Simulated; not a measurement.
# Ba4Sn4Zn2, PBE: a self-consistent calculation at fixed positions

Program: an electronic-structure code (development build), plane waves with its own PAW datasets. The cell is a known structure type with other elements put in, then strained and with its atoms displaced. It was generated, and needn't be a real material.

## Input

Lengths are in Å, energies in eV and positions fractional. Keys for the starting density, mixing and convergence are left out.

```yaml
crystal:
  lattice:
    - [0.016408, 0.426536, 6.966671]
    - [6.829484, -3.326413, 3.279611]
    - [6.875542, 3.449166, -3.246293]
  atoms:
    - { symbol: Ba, position: [0.296368, 0.060794, 0.651018] }
    - { symbol: Ba, position: [0.679554, 0.933198, 0.343451] }
    - { symbol: Ba, position: [0.172653, 0.691409, 0.051868] }
    - { symbol: Ba, position: [0.801432, 0.331771, 0.914487] }
    - { symbol: Sn, position: [0.300598, 0.815569, 0.403318] }
    - { symbol: Sn, position: [0.703126, 0.18239, 0.58499] }
    - { symbol: Sn, position: [0.217336, 0.400278, 0.823781] }
    - { symbol: Sn, position: [0.778645, 0.597673, 0.184136] }
    - { symbol: Zn, position: [0.230029, 0.497838, 0.484451] }
    - { symbol: Zn, position: [0.730995, 0.526134, 0.482963] }
kpoints:
  mp_grid: { grid: [4, 3, 3], shift: [0.0, 0.5, 0.5] }
magnetization:
  spin_polarized: false
scf:
  occupations: { method: cold, width: 0.0517 }
  lower_state_search: "off"
hamiltonian:
  pseudopotentials: { kind: paw }
  xc: pbe
basis:
  ecutwfc: 420
```

## Result

- Free energy: -54536.8082 eV per cell, -5453.6808 eV per atom (its zero depends on the PAW datasets)
- Energy extrapolated to zero smearing: -54536.8078 eV per cell
- Valence electrons: 120
- k-points at the start of the run: 19
- Spin: not polarised

Electrons near each atom are the smooth valence density's integral over a sphere (radii in Å: Ba 1.40, Sn 1.40, Zn 1.40). The spheres may overlap, only waves up to 11 Å⁻¹ are summed, and the values aren't ionic charges.

| Atom | Electrons |
|---|---|
| Ba 1 | 7.40 |
| Ba 2 | 7.41 |
| Ba 3 | 7.39 |
| Ba 4 | 7.40 |
| Sn 5 | 12.34 |
| Sn 6 | 12.30 |
| Sn 7 | 12.27 |
| Sn 8 | 12.32 |
| Zn 9 | 11.28 |
| Zn 10 | 11.39 |

Long-wave Fourier components of the smooth valence density, as its integral over the cell times exp(-iG·r), in electrons:

| h k l | d, Å | Re | Im |
|---|---|---|---|
| 0 1 1 | 6.852 | 27.1 | 0.53 |
| 0 0 1 | 6.392 | -27.0 | -1.96 |
| 0 1 0 | 6.302 | -24.2 | 2.29 |
| 1 1 0 | 6.190 | -1.91 | -1.41 |
| 1 0 -1 | 6.175 | 1.61 | -2.42 |
| 1 0 0 | 5.313 | -2.05 | 0.21 |
| 1 1 -1 | 4.701 | 3.99 | -0.10 |
| 1 1 1 | 4.230 | -17.4 | 2.09 |
| 1 -1 -1 | 4.168 | 18.5 | -1.39 |
| 1 0 -2 | 3.893 | -17.3 | -0.25 |
| 0 1 2 | 3.881 | -15.5 | -4.10 |
| 1 2 0 | 3.860 | 22.4 | 0.00 |
| 0 2 1 | 3.821 | -20.6 | 2.46 |
| 1 2 1 | 3.819 | -2.50 | 0.11 |

This state isn't known to be the ground state.
